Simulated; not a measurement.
# Cs2LiAlP6, PBEsol: a self-consistent calculation at fixed positions

Program: an electronic-structure code (development build), plane waves with its own PAW datasets. The cell is a known structure type with other elements put in, at an estimated volume. It was generated, and needn't be a real material.

## Input

Lengths are in Å, energies in eV and positions fractional. Keys for the starting density, mixing and convergence are left out.

```yaml
crystal:
  lattice:
    - [0.0, 4.329438, 4.329438]
    - [4.329438, 0.0, 4.329438]
    - [4.329438, 4.329438, 0.0]
  atoms:
    - { symbol: Cs, position: [0.25, 0.25, 0.25] }
    - { symbol: Cs, position: [0.75, 0.75, 0.75] }
    - { symbol: Li, position: [0.5, 0.5, 0.5] }
    - { symbol: Al, position: [0.0, 0.0, 0.0] }
    - { symbol: P, position: [0.7689, 0.2311, 0.2311] }
    - { symbol: P, position: [0.2311, 0.7689, 0.2311] }
    - { symbol: P, position: [0.2311, 0.7689, 0.7689] }
    - { symbol: P, position: [0.7689, 0.2311, 0.7689] }
    - { symbol: P, position: [0.2311, 0.2311, 0.7689] }
    - { symbol: P, position: [0.7689, 0.7689, 0.2311] }
kpoints:
  mp_grid: { grid: [4, 4, 4], shift: [0.0, 0.0, 0.0] }
magnetization:
  spin_polarized: false
scf:
  occupations: { method: gaussian, width: 0.0367 }
  lower_state_search: "off"
hamiltonian:
  pseudopotentials: { kind: paw }
  xc: pbesol
basis:
  ecutwfc: 420
```

## Result

- Free energy: -16328.0915 eV per cell, -1632.8092 eV per atom (its zero depends on the PAW datasets)
- Energy extrapolated to zero smearing: -16328.0865 eV per cell
- Valence electrons: 54
- k-points at the start of the run: 8
- Spin: not polarised

Electrons near each atom are the smooth valence density's integral over a sphere (radii in Å: Cs 1.40, Li 1.40, Al 1.40, P 1.39). The spheres may overlap, only waves up to 11 Å⁻¹ are summed, and the values aren't ionic charges.

| Atom | Electrons |
|---|---|
| Cs 1 | 6.89 |
| Cs 2 | 6.89 |
| Li 3 | 3.70 |
| Al 4 | 5.07 |
| P 5 | 4.60 |
| P 6 | 4.60 |
| P 7 | 4.60 |
| P 8 | 4.60 |
| P 9 | 4.60 |
| P 10 | 4.60 |

Long-wave Fourier components of the smooth valence density, as its integral over the cell times exp(-iG·r), in electrons:

| h k l | d, Å | Re | Im |
|---|---|---|---|
| 0 0 1 | 4.999 | 1.82 | 0.00 |
| 0 1 0 | 4.999 | 1.82 | 0.00 |
| 1 0 0 | 4.999 | 1.82 | 0.00 |
| 1 1 1 | 4.999 | 1.82 | 0.00 |
| 0 1 1 | 4.329 | -0.23 | 0.00 |
| 1 0 1 | 4.329 | -0.23 | 0.00 |
| 1 1 0 | 4.329 | -0.23 | 0.00 |
| 0 1 -1 | 3.061 | 5.36 | 0.00 |
| 1 0 -1 | 3.061 | 5.36 | 0.00 |
| 1 1 2 | 3.061 | 5.36 | 0.00 |
| 1 2 1 | 3.061 | 5.36 | 0.00 |
| 1 -1 0 | 3.061 | 5.36 | 0.00 |
| 2 1 1 | 3.061 | 5.36 | 0.00 |
| 0 1 2 | 2.611 | -1.71 | 0.00 |

This state isn't known to be the ground state.
